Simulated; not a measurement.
# Zr6H12Ir12, r2SCAN: a self-consistent calculation at fixed positions

Program: an electronic-structure code (development build), plane waves with its own PAW datasets. The cell is a slab in vacuum. It was generated, and needn't be a real material.

## Input

Lengths are in Å, energies in eV and positions fractional. Keys for the starting density, mixing and convergence are left out.

```yaml
crystal:
  lattice:
    - [5.150596, 0.0, 0.0]
    - [-1.562776, -5.429887, 0.0]
    - [0.0, 0.0, 20.379668]
  atoms:
    - { symbol: Zr, position: [0.395047, 0.658621, 0.194845] }
    - { symbol: Zr, position: [0.88587, 0.302173, 0.397386] }
    - { symbol: Zr, position: [0.304179, 0.871918, 0.614879] }
    - { symbol: Zr, position: [0.57285, 0.448869, 0.024221] }
    - { symbol: Zr, position: [0.959167, 0.084793, 0.224765] }
    - { symbol: Zr, position: [0.513458, 0.725683, 0.454287] }
    - { symbol: H, position: [0.919973, 0.765889, 0.130377] }
    - { symbol: H, position: [0.336041, 0.419548, 0.340759] }
    - { symbol: H, position: [0.814227, 0.03557, 0.535993] }
    - { symbol: H, position: [0.456584, 0.945968, 0.056569] }
    - { symbol: H, position: [0.89894, 0.526541, 0.260982] }
    - { symbol: H, position: [0.374072, 0.166702, 0.465716] }
    - { symbol: H, position: [0.086953, 0.330323, 0.081924] }
    - { symbol: H, position: [0.523392, 0.925433, 0.305169] }
    - { symbol: H, position: [0.986472, 0.570808, 0.526379] }
    - { symbol: H, position: [0.5612, 0.196917, 0.165511] }
    - { symbol: H, position: [0.928568, 0.837108, 0.381494] }
    - { symbol: H, position: [0.462879, 0.438607, 0.603892] }
    - { symbol: Ir, position: [0.144505, 0.692395, 0.051427] }
    - { symbol: Ir, position: [0.527533, 0.230771, 0.266222] }
    - { symbol: Ir, position: [0.003284, 0.854968, 0.488677] }
    - { symbol: Ir, position: [0.269185, 0.053425, 0.103754] }
    - { symbol: Ir, position: [0.752662, 0.724214, 0.317043] }
    - { symbol: Ir, position: [0.128891, 0.280865, 0.528123] }
    - { symbol: Ir, position: [0.833455, 0.419844, 0.159605] }
    - { symbol: Ir, position: [0.28531, 0.106742, 0.370081] }
    - { symbol: Ir, position: [0.791059, 0.714211, 0.597697] }
    - { symbol: Ir, position: [0.717463, 0.042195, 0.093638] }
    - { symbol: Ir, position: [0.17056, 0.680775, 0.324727] }
    - { symbol: Ir, position: [0.600722, 0.314829, 0.531191] }
kpoints:
  mp_grid: { grid: [4, 4, 1], shift: [0.5, 0.5, 0.0] }
magnetization:
  spin_polarized: false
scf:
  occupations: { method: fermi_dirac }
  lower_state_search: "off"
hamiltonian:
  pseudopotentials: { kind: paw }
  xc: r2scan
basis:
  ecutwfc: 500
```

## Result

- Free energy: -168734.1625 eV per cell, -5624.4721 eV per atom (its zero depends on the PAW datasets)
- Energy extrapolated to zero smearing: -168733.8744 eV per cell
- Valence electrons: 288
- k-points at the start of the run: 8
- Spin: not polarised

Electrons near each atom are the smooth valence density's integral over a sphere (radii in Å: Zr 1.40, H 0.66, Ir 1.40). The spheres may overlap, only waves up to 11 Å⁻¹ are summed, and the values aren't ionic charges.

| Atom | Electrons |
|---|---|
| Zr 1 | 9.81 |
| Zr 2 | 9.94 |
| Zr 3 | 9.85 |
| Zr 4 | 9.78 |
| Zr 5 | 10.10 |
| Zr 6 | 9.93 |
| H 7 | 0.59 |
| H 8 | 0.64 |
| H 9 | 0.65 |
| H 10 | 0.97 |
| H 11 | 0.62 |
| H 12 | 0.64 |
| H 13 | 0.57 |
| H 14 | 0.66 |
| H 15 | 0.68 |
| H 16 | 0.76 |
| H 17 | 0.73 |
| H 18 | 0.61 |
| Ir 19 | 16.18 |
| Ir 20 | 16.17 |
| Ir 21 | 16.38 |
| Ir 22 | 16.68 |
| Ir 23 | 16.53 |
| Ir 24 | 16.26 |
| Ir 25 | 16.39 |
| Ir 26 | 16.29 |
| Ir 27 | 16.10 |
| Ir 28 | 16.51 |
| Ir 29 | 16.51 |
| Ir 30 | 16.23 |

Long-wave Fourier components of the smooth valence density, as its integral over the cell times exp(-iG·r), in electrons:

| h k l | d, Å | Re | Im |
|---|---|---|---|
| 0 0 1 | 20.380 | -53.3 | -116 |
| 0 0 2 | 10.190 | 37.9 | -45.3 |
| 0 0 3 | 6.793 | -8.13 | -3.80 |
| 0 1 0 | 5.430 | 7.72 | 6.92 |
| 0 1 1 | 5.247 | -10.2 | -11.3 |
| 0 1 -1 | 5.247 | 8.69 | 0.60 |
| 0 0 4 | 5.095 | -8.06 | -61.9 |
| 1 0 0 | 4.950 | 5.66 | 2.28 |
| 1 0 1 | 4.810 | -10.3 | -0.38 |
| 1 0 -1 | 4.810 | -9.54 | -0.88 |
| 0 1 2 | 4.792 | -1.49 | -4.44 |
| 0 1 -2 | 4.792 | 2.96 | 4.99 |
| 1 0 2 | 4.452 | 22.8 | -6.47 |
| 1 0 -2 | 4.452 | -3.54 | -7.74 |

This state isn't known to be the ground state.
